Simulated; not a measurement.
# Sc2As2Sb2, a composed functional: a self-consistent calculation at fixed positions

Program: an electronic-structure code (development build), plane waves with its own PAW datasets. The cell is a known structure type with other elements put in, then strained and with its atoms displaced. It was generated, and needn't be a real material.

## Input

Lengths are in Å, energies in eV and positions fractional. Keys for the starting density, mixing and convergence are left out.

```yaml
crystal:
  lattice:
    - [4.478401, 0.128419, -0.004848]
    - [-2.127986, 3.974886, -0.006661]
    - [-0.00783, -0.016944, 7.665057]
  atoms:
    - { symbol: Sc, position: [0.989557, 0.026638, 0.489693] }
    - { symbol: As, position: [0.628946, 0.32178, 0.20851] }
    - { symbol: As, position: [0.657126, 0.368396, 0.767] }
    - { symbol: Sc, position: [0.000868, 0.982007, 0.007502] }
    - { symbol: Sb, position: [0.337541, 0.655623, 0.294909] }
    - { symbol: Sb, position: [0.310184, 0.620875, 0.70729] }
kpoints:
  mp_grid: { grid: [3, 3, 1], shift: [0, 0, 0] }
magnetization:
  spin_polarized: false
scf:
  occupations: { method: fermi_dirac }
hamiltonian:
  pseudopotentials: { kind: paw }
  xc:
    exchange: pbe
    correlation: pbe
    exx: [{ coeff: 0.261, omega: 0.901 }, { coeff: 0.079 }]
basis:
  ecutwfc: 420
```

## Result

The hybrid ran on the mesh above. Its free energy and density were then corrected to a 5×5×3 mesh, by adding the change that a PBE run showed between the two meshes.

- Free energy: -26962.9250 eV per cell, -4493.8208 eV per atom (its zero depends on the PAW datasets)
- Valence electrons: 82
- k-points at the start of the run: 5
- Spin: not polarised

Electrons near each atom are the smooth valence density's integral over a sphere (radii in Å: Sc 1.40, As 1.40, Sb 1.40). The spheres may overlap, only waves up to 11 Å⁻¹ are summed, and the values aren't ionic charges.

| Atom | Electrons |
|---|---|
| Sc 1 | 9.41 |
| As 2 | 14.12 |
| As 3 | 14.20 |
| Sc 4 | 9.27 |
| Sb 5 | 13.27 |
| Sb 6 | 13.34 |

Long-wave Fourier components of the smooth valence density, as its integral over the cell times exp(-iG·r), in electrons:

| h k l | d, Å | Re | Im |
|---|---|---|---|
| 0 0 1 | 7.665 | -2.32 | -0.68 |
| 0 1 0 | 4.034 | -11.9 | -3.23 |
| 1 0 0 | 4.009 | -8.95 | -0.55 |
| 0 0 2 | 3.833 | -24.4 | -2.78 |
| 1 -1 0 | 3.822 | -0.51 | -1.74 |
| 0 1 -1 | 3.576 | 1.74 | -0.28 |
| 0 1 1 | 3.563 | 1.27 | -10.8 |
| 1 0 -1 | 3.558 | 0.44 | 5.43 |
| 1 0 1 | 3.547 | -0.82 | 9.34 |
| 1 -1 1 | 3.421 | 1.47 | -10.5 |
| 1 -1 -1 | 3.420 | 0.43 | -11.9 |
| 0 1 -2 | 2.785 | 33.8 | 1.75 |
| 1 0 -2 | 2.776 | 27.1 | -2.41 |
| 0 1 2 | 2.772 | 26.9 | 4.69 |

This state isn't known to be the ground state.
